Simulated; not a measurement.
# TiNaS2, PBE +U: a self-consistent calculation at fixed positions

Program: an electronic-structure code (development build), plane waves with its own PAW datasets. The cell matches entry 1538532 of the Crystallography Open Database, at 1.047 times its volume per atom.

## Input

Lengths are in Å, energies in eV and positions fractional. Keys for the starting density, mixing and convergence are left out.

```yaml
crystal:
  lattice:
    - [1.761071, 3.050262, 0.0]
    - [-1.761071, 3.050262, 0.0]
    - [-1.761071, 1.016751, 6.965089]
  atoms:
    - { symbol: Ti, position: [0.0, 0.0, 0.0] }
    - { symbol: Na, position: [0.5, 0.0, 0.5] }
    - { symbol: S, position: [0.274, 0.452, 0.822] }
    - { symbol: S, position: [0.726, 0.548, 0.178] }
kpoints:
  mp_grid: { grid: [6, 6, 3], shift: [0.0, 0.5, 0.5] }
magnetization:
  spin_polarized: false
scf:
  occupations: { method: fermi_dirac }
  lower_state_search: "off"
hamiltonian:
  pseudopotentials: { kind: paw }
  xc: pbe
  hubbard:
    projectors: all-electron-ortho-atomic
    sites: [{ species: Ti, l: d, u_eff: 1.74 }]
basis:
  ecutwfc: 420
```

## Result

- Free energy: -5793.3949 eV per cell, -1448.3487 eV per atom (its zero depends on the PAW datasets)
- Energy extrapolated to zero smearing: -5793.3473 eV per cell
- Valence electrons: 33
- k-points at the start of the run: 33
- Spin: not polarised

Electrons near each atom are the smooth valence density's integral over a sphere (radii in Å: Ti 1.40, Na 1.40, S 1.32). The spheres may overlap, only waves up to 11 Å⁻¹ are summed, and the values aren't ionic charges.

| Atom | Electrons |
|---|---|
| Ti 1 | 11.26 |
| Na 2 | 8.21 |
| S 3 | 5.55 |
| S 4 | 5.55 |

Eigenvalues of the Hubbard occupation matrices (for one spin):

- Ti 1 3d: 0.22 0.25 0.25 0.34 0.35

Long-wave Fourier components of the smooth valence density, as its integral over the cell times exp(-iG·r), in electrons:

| h k l | d, Å | Re | Im |
|---|---|---|---|
| 0 0 1 | 6.965 | 7.00 | 0.00 |
| 0 0 2 | 3.482 | 10.8 | 0.00 |
| 0 1 1 | 3.018 | -0.17 | 0.00 |
| 1 0 0 | 3.018 | -0.17 | 0.00 |
| 1 1 0 | 3.018 | -0.17 | 0.00 |
| 0 1 0 | 2.928 | 8.79 | 0.00 |
| 1 0 -1 | 2.928 | 8.80 | 0.00 |
| 1 1 1 | 2.928 | 8.80 | 0.00 |
| 0 1 2 | 2.634 | 16.2 | 0.00 |
| 1 0 1 | 2.634 | 16.2 | 0.00 |
| 1 1 -1 | 2.634 | 16.2 | 0.00 |
| 0 1 -1 | 2.464 | -2.37 | 0.00 |
| 1 0 -2 | 2.464 | -2.36 | 0.00 |
| 1 1 2 | 2.464 | -2.36 | 0.00 |

This state isn't known to be the ground state.
